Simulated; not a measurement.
# H6FeMg2Cr, PBE: a self-consistent calculation at fixed positions

Program: an electronic-structure code (development build), plane waves with its own PAW datasets. The cell is a crystal's, with a point defect. It was generated, and needn't be a real material.

## Input

Lengths are in Å, energies in eV and positions fractional. Keys for the starting density, mixing and convergence are left out.

```yaml
crystal:
  lattice:
    - [-0.020608, 3.41726, 3.38672]
    - [3.234505, -0.019356, 3.385468]
    - [3.238559, 3.420062, -0.02341]
  atoms:
    - { symbol: H, position: [0.748821, 0.245604, 0.240339] }
    - { symbol: H, position: [0.238838, 0.757213, 0.255885] }
    - { symbol: H, position: [0.24558, 0.757365, 0.764701] }
    - { symbol: H, position: [0.760348, 0.247795, 0.754157] }
    - { symbol: H, position: [0.239065, 0.238246, 0.763516] }
    - { symbol: H, position: [0.768328, 0.752816, 0.235991] }
    - { symbol: Fe, position: [0.00188, 0.000197, 0.001173] }
    - { symbol: Mg, position: [0.251489, 0.253301, 0.243525] }
    - { symbol: Mg, position: [0.746883, 0.75095, 0.741159] }
    - { symbol: Cr, position: [0.545829, 0.602994, 0.371272] }
kpoints:
  mp_grid: { grid: [5, 5, 5], shift: [0.0, 0.0, 0.0] }
magnetization:
  spin_polarized: true
scf:
  occupations: { method: fermi_dirac }
hamiltonian:
  pseudopotentials: { kind: paw }
  xc: pbe
total_charge: -1
basis:
  ecutwfc: 420
```

## Result

- Free energy: -11788.1220 eV per cell, -1178.8122 eV per atom (its zero depends on the PAW datasets)
- Energy extrapolated to zero smearing: -11788.0426 eV per cell
- Valence electrons: 57
- k-points at the start of the run: 63
- Spin: collinear
- Total spin moment of the cell: about 3.0 μB

Electrons near each atom are the smooth valence density's integral over a sphere (radii in Å: H 0.66, Fe 1.40, Mg 1.40, Cr 1.40). The spheres may overlap, only waves up to 11 Å⁻¹ are summed, and the values aren't ionic charges. The spin moments are the program's own, from other spheres that don't overlap.

| Atom | Electrons | Spin moment, μB |
|---|---|---|
| H 1 | 0.77 | 0.00 |
| H 2 | 0.79 | 0.00 |
| H 3 | 0.74 | -0.01 |
| H 4 | 0.69 | -0.01 |
| H 5 | 0.70 | -0.01 |
| H 6 | 0.98 | 0.01 |
| Fe 7 | 16.66 | 1.02 |
| Mg 8 | 9.18 | 0.00 |
| Mg 9 | 9.20 | 0.00 |
| Cr 10 | 14.44 | 0.78 |

Long-wave Fourier components of the smooth valence density, as its integral over the cell times exp(-iG·r), in electrons:

| h k l | d, Å | Re | Im |
|---|---|---|---|
| 0 0 1 | 3.885 | 5.67 | -8.14 |
| 1 0 0 | 3.882 | 2.51 | 2.99 |
| 0 1 0 | 3.878 | 4.38 | 6.68 |
| 1 1 1 | 3.849 | 2.85 | 1.13 |
| 1 0 1 | 3.428 | 7.79 | 4.21 |
| 1 1 0 | 3.398 | 4.85 | -8.46 |
| 0 1 1 | 3.247 | 8.70 | 1.04 |
| 0 1 -1 | 2.421 | 22.4 | -8.73 |
| 2 1 1 | 2.405 | 28.7 | -2.88 |
| 1 -1 0 | 2.363 | 28.6 | 2.80 |
| 1 0 -1 | 2.356 | 24.7 | -7.56 |
| 1 1 2 | 2.352 | 27.2 | 5.92 |
| 1 2 1 | 2.339 | 26.6 | -5.41 |
| 1 -1 1 | 2.060 | 5.69 | -6.45 |

This state isn't known to be the ground state.
